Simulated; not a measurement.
# B2Se4Hg, r2SCAN: a self-consistent calculation at fixed positions

Program: an electronic-structure code (development build), plane waves with its own PAW datasets. The cell is a known structure type with other elements put in, at an estimated volume. It was generated, and needn't be a real material.

## Input

Lengths are in Å, energies in eV and positions fractional. Keys for the starting density, mixing and convergence are left out.

```yaml
crystal:
  lattice:
    - [0.0, 5.44629, 0.0]
    - [5.44629, 0.0, 0.0]
    - [2.723145, 2.723145, -5.136571]
  atoms:
    - { symbol: B, position: [0.75, 0.25, 0.5] }
    - { symbol: Se, position: [0.375, 0.375, 0.75] }
    - { symbol: Se, position: [0.625, 0.125, 0.25] }
    - { symbol: Se, position: [0.875, 0.875, 0.75] }
    - { symbol: Se, position: [0.125, 0.625, 0.25] }
    - { symbol: B, position: [0.5, 0.5, 0.0] }
    - { symbol: Hg, position: [0.0, 0.0, 0.0] }
kpoints:
  mp_grid: { grid: [4, 4, 4], shift: [0.0, 0.0, 0.5] }
magnetization:
  spin_polarized: false
scf:
  occupations: { method: cold, width: 0.2328 }
  lower_state_search: "off"
hamiltonian:
  pseudopotentials: { kind: paw }
  xc: r2scan
basis:
  ecutwfc: 500
```

## Result

- Free energy: -36050.1608 eV per cell, -5150.0230 eV per atom (its zero depends on the PAW datasets)
- Energy extrapolated to zero smearing: -36050.1608 eV per cell
- Valence electrons: 90
- k-points at the start of the run: 12
- Spin: not polarised

Electrons near each atom are the smooth valence density's integral over a sphere (radii in Å: B 1.15, Se 1.40, Hg 1.40). The spheres may overlap, only waves up to 11 Å⁻¹ are summed, and the values aren't ionic charges.

| Atom | Electrons |
|---|---|
| B 1 | 2.31 |
| Se 2 | 15.16 |
| Se 3 | 15.16 |
| Se 4 | 15.16 |
| Se 5 | 15.16 |
| B 6 | 2.30 |
| Hg 7 | 19.26 |

Long-wave Fourier components of the smooth valence density, as its integral over the cell times exp(-iG·r), in electrons:

| h k l | d, Å | Re | Im |
|---|---|---|---|
| 0 0 1 | 5.137 | 16.6 | 0.00 |
| 0 1 0 | 4.812 | 14.2 | -2.00 |
| 0 1 1 | 4.812 | 14.2 | 2.00 |
| 1 0 0 | 4.812 | 14.2 | 2.00 |
| 1 0 1 | 4.812 | 14.2 | -2.00 |
| 1 1 1 | 3.851 | 14.6 | 0.00 |
| 1 -1 0 | 3.851 | 14.6 | 0.00 |
| 1 1 0 | 3.081 | 15.4 | 44.2 |
| 1 1 2 | 3.081 | 15.4 | -44.2 |
| 1 -1 1 | 3.081 | 15.4 | 44.2 |
| 1 -1 -1 | 3.081 | 15.4 | -44.2 |
| 0 1 2 | 2.899 | 11.0 | -0.97 |
| 0 1 -1 | 2.899 | 11.0 | 0.97 |
| 1 0 2 | 2.899 | 11.0 | 0.97 |

This state isn't known to be the ground state.
